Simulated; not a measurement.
# Ni6MgP4, r2SCAN: a self-consistent calculation at fixed positions

Program: an electronic-structure code (development build), plane waves with its own PAW datasets. The cell is a known structure type with other elements put in, then strained and with its atoms displaced. It was generated, and needn't be a real material.

## Input

Lengths are in Å, energies in eV and positions fractional. Keys for the starting density, mixing and convergence are left out.

```yaml
crystal:
  lattice:
    - [3.735551, 5.953866, -0.020839]
    - [-2.961167, 5.506775, -0.207535]
    - [0.095481, -0.067432, 3.398397]
  atoms:
    - { symbol: Ni, position: [0.537677, 0.93151, 0.997371] }
    - { symbol: Ni, position: [0.932409, 0.508544, 0.005618] }
    - { symbol: Ni, position: [0.532985, 0.535555, 0.995379] }
    - { symbol: Ni, position: [0.190246, 0.595353, 0.485634] }
    - { symbol: Ni, position: [0.604975, 0.204914, 0.492152] }
    - { symbol: Ni, position: [0.196933, 0.207001, 0.476052] }
    - { symbol: Mg, position: [0.99584, 0.00316, 0.992384] }
    - { symbol: P, position: [0.807075, 0.376399, 0.505808] }
    - { symbol: P, position: [0.374214, 0.820306, 0.482695] }
    - { symbol: P, position: [0.810431, 0.81781, 0.513118] }
    - { symbol: P, position: [0.337969, 0.32334, 0.013453] }
kpoints:
  mp_grid: { grid: [3, 4, 5], shift: [0.0, 0.5, 0.5] }
magnetization:
  spin_polarized: false
scf:
  occupations: { method: fermi_dirac }
  lower_state_search: "off"
hamiltonian:
  pseudopotentials: { kind: paw }
  xc: r2scan
basis:
  ecutwfc: 500
```

## Result

- Free energy: -40039.8059 eV per cell, -3639.9824 eV per atom (its zero depends on the PAW datasets)
- Energy extrapolated to zero smearing: -40039.7172 eV per cell
- Valence electrons: 138
- k-points at the start of the run: 30
- Spin: not polarised

Electrons near each atom are the smooth valence density's integral over a sphere (radii in Å: Ni 1.38, Mg 1.40, P 1.39). The spheres may overlap, only waves up to 11 Å⁻¹ are summed, and the values aren't ionic charges.

| Atom | Electrons |
|---|---|
| Ni 1 | 18.28 |
| Ni 2 | 18.18 |
| Ni 3 | 18.19 |
| Ni 4 | 18.20 |
| Ni 5 | 18.35 |
| Ni 6 | 18.39 |
| Mg 7 | 9.03 |
| P 8 | 5.14 |
| P 9 | 5.13 |
| P 10 | 5.05 |
| P 11 | 5.50 |

Long-wave Fourier components of the smooth valence density, as its integral over the cell times exp(-iG·r), in electrons:

| h k l | d, Å | Re | Im |
|---|---|---|---|
| 1 0 0 | 6.108 | -12.0 | -5.43 |
| 1 1 0 | 5.688 | -13.4 | 5.01 |
| 0 1 0 | 5.425 | -14.5 | -10.3 |
| 2 1 0 | 3.504 | -9.33 | 1.57 |
| 0 0 1 | 3.392 | 3.17 | -3.87 |
| 1 -1 0 | 3.321 | -11.1 | 3.10 |
| 1 2 0 | 3.116 | -8.77 | 2.83 |
| 2 0 0 | 3.054 | 20.0 | -26.4 |
| 1 0 1 | 3.005 | -9.93 | 24.3 |
| 1 1 -1 | 2.973 | -5.24 | -30.0 |
| 0 1 -1 | 2.972 | -2.60 | 23.2 |
| 1 0 -1 | 2.927 | -3.64 | 26.2 |
| 1 1 1 | 2.857 | -3.90 | -25.7 |
| 2 2 0 | 2.844 | 17.6 | 26.2 |

This state isn't known to be the ground state.
